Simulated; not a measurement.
# Ni3Zr, LDA +U: a self-consistent calculation at fixed positions

Program: an electronic-structure code (development build), plane waves with its own PAW datasets. The cell is a known structure type with other elements put in, at an estimated volume. It was generated, and needn't be a real material.

## Input

Lengths are in Å, energies in eV and positions fractional. Keys for the starting density, mixing and convergence are left out.

```yaml
crystal:
  lattice:
    - [3.425375, 0.0, 0.0]
    - [0.0, 3.425375, 0.0]
    - [0.0, 0.0, 3.425375]
  atoms:
    - { symbol: Ni, position: [0.0, 0.5, 0.5] }
    - { symbol: Ni, position: [0.5, 0.0, 0.5] }
    - { symbol: Ni, position: [0.5, 0.5, 0.0] }
    - { symbol: Zr, position: [0.0, 0.0, 0.0] }
kpoints:
  mp_grid: { grid: [5, 5, 5], shift: [0.0, 0.0, 0.0] }
magnetization:
  spin_polarized: false
scf:
  occupations: { method: fermi_dirac }
  lower_state_search: "off"
hamiltonian:
  pseudopotentials: { kind: paw }
  xc: lda
  hubbard:
    projectors: all-electron-ortho-atomic
    sites: [{ species: Ni, l: d, u_eff: 3.83 }]
basis:
  ecutwfc: 420
```

## Result

- Free energy: -21392.5450 eV per cell, -5348.1363 eV per atom (its zero depends on the PAW datasets)
- Energy extrapolated to zero smearing: -21392.5270 eV per cell
- Valence electrons: 66
- k-points at the start of the run: 10
- Spin: not polarised

Electrons near each atom are the smooth valence density's integral over a sphere (radii in Å: Ni 1.38, Zr 1.40). The spheres may overlap, only waves up to 11 Å⁻¹ are summed, and the values aren't ionic charges.

| Atom | Electrons |
|---|---|
| Ni 1 | 18.73 |
| Ni 2 | 18.73 |
| Ni 3 | 18.73 |
| Zr 4 | 11.10 |

Eigenvalues of the Hubbard occupation matrices (for one spin):

- Ni 1 3d: 0.88 0.88 0.88 0.91 0.94
- Ni 2 3d: 0.88 0.88 0.88 0.91 0.94
- Ni 3 3d: 0.88 0.88 0.88 0.91 0.94

Long-wave Fourier components of the smooth valence density, as the integral over the cell of the density times exp(-iG·r), in electrons:

| h k l | d, Å | Re | Im |
|---|---|---|---|
| 0 0 1 | 3.425 | -7.63 | 0.00 |
| 0 1 0 | 3.425 | -7.63 | 0.00 |
| 1 0 0 | 3.425 | -7.63 | 0.00 |
| 0 1 1 | 2.422 | -7.66 | 0.00 |
| 0 1 -1 | 2.422 | -7.66 | 0.00 |
| 1 0 1 | 2.422 | -7.66 | 0.00 |
| 1 0 -1 | 2.422 | -7.66 | 0.00 |
| 1 1 0 | 2.422 | -7.66 | 0.00 |
| 1 -1 0 | 2.422 | -7.66 | 0.00 |
| 1 1 1 | 1.978 | 34.2 | 0.00 |
| 1 1 -1 | 1.978 | 34.2 | 0.00 |
| 1 -1 1 | 1.978 | 34.2 | 0.00 |
| 1 -1 -1 | 1.978 | 34.2 | 0.00 |
| 0 0 2 | 1.713 | 29.4 | 0.00 |

This state isn't known to be the ground state. Spin polarisation was switched off, and a magnetic state may lie much lower.
